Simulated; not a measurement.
# SnSe4Cu2Zn, a composed functional: a self-consistent calculation at fixed positions

Program: an electronic-structure code (development build), plane waves with its own PAW datasets. The cell is strained, with displaced atoms. It was generated, and needn't be a real material.

## Input

Lengths are in Å, energies in eV and positions fractional. Keys for the starting density, mixing and convergence are left out.

```yaml
crystal:
  lattice:
    - [0.065284, 5.757431, 0.003032]
    - [5.812889, 0.065284, -0.031684]
    - [2.970663, 2.908336, -5.809017]
  atoms:
    - { symbol: Sn, position: [0.492567, 0.516996, 0.995692] }
    - { symbol: Se, position: [0.615379, 0.620525, 0.27719] }
    - { symbol: Se, position: [0.354782, 0.876569, 0.734051] }
    - { symbol: Se, position: [0.125942, 0.111302, 0.250819] }
    - { symbol: Se, position: [0.859778, 0.355587, 0.763909] }
    - { symbol: Cu, position: [0.76224, 0.247373, 0.503793] }
    - { symbol: Cu, position: [0.286651, 0.757232, 0.486932] }
    - { symbol: Zn, position: [0.990877, 0.994554, 0.017158] }
kpoints:
  mp_grid: { grid: [4, 4, 3], shift: [0.5, 0.5, 0.0] }
magnetization:
  spin_polarized: false
scf:
  occupations: { method: fermi_dirac }
  lower_state_search: "off"
hamiltonian:
  pseudopotentials: { kind: paw }
  xc: { exchange: { slater: 0.17, pbe: 0.83 }, correlation: vwn5 }
basis:
  ecutwfc: 420
```

## Result

- Free energy: -44612.0571 eV per cell, -5576.5071 eV per atom (its zero depends on the PAW datasets)
- Energy extrapolated to zero smearing: -44612.0463 eV per cell
- Valence electrons: 128
- k-points at the start of the run: 24
- Spin: not polarised

Electrons near each atom are the smooth valence density's integral over a sphere (radii in Å: Sn 1.40, Se 1.40, Cu 1.40, Zn 1.40). The spheres may overlap, only waves up to 11 Å⁻¹ are summed, and the values aren't ionic charges.

| Atom | Electrons |
|---|---|
| Sn 1 | 12.28 |
| Se 2 | 15.17 |
| Se 3 | 15.16 |
| Se 4 | 15.12 |
| Se 5 | 15.10 |
| Cu 6 | 18.43 |
| Cu 7 | 18.65 |
| Zn 8 | 11.27 |

Long-wave Fourier components of the smooth valence density, as its integral over the cell times exp(-iG·r), in electrons:

| h k l | d, Å | Re | Im |
|---|---|---|---|
| 0 0 1 | 5.794 | -15.4 | -1.76 |
| 0 1 1 | 5.218 | 1.56 | -2.72 |
| 0 1 0 | 5.172 | 2.20 | 0.87 |
| 1 0 0 | 5.158 | -3.70 | -0.44 |
| 1 0 1 | 5.153 | 2.80 | -0.10 |
| 1 1 1 | 4.137 | -13.0 | 8.57 |
| 1 -1 0 | 4.044 | -12.8 | 4.09 |
| 1 1 2 | 3.378 | 46.2 | 41.4 |
| 1 1 0 | 3.356 | 53.5 | -51.1 |
| 1 -1 -1 | 3.330 | 44.9 | 43.4 |
| 1 -1 1 | 3.303 | 46.3 | -48.3 |
| 0 1 2 | 3.233 | -3.58 | -5.78 |
| 1 0 -1 | 3.209 | 7.09 | 0.30 |
| 1 0 2 | 3.206 | -5.00 | -1.26 |

This state isn't known to be the ground state.
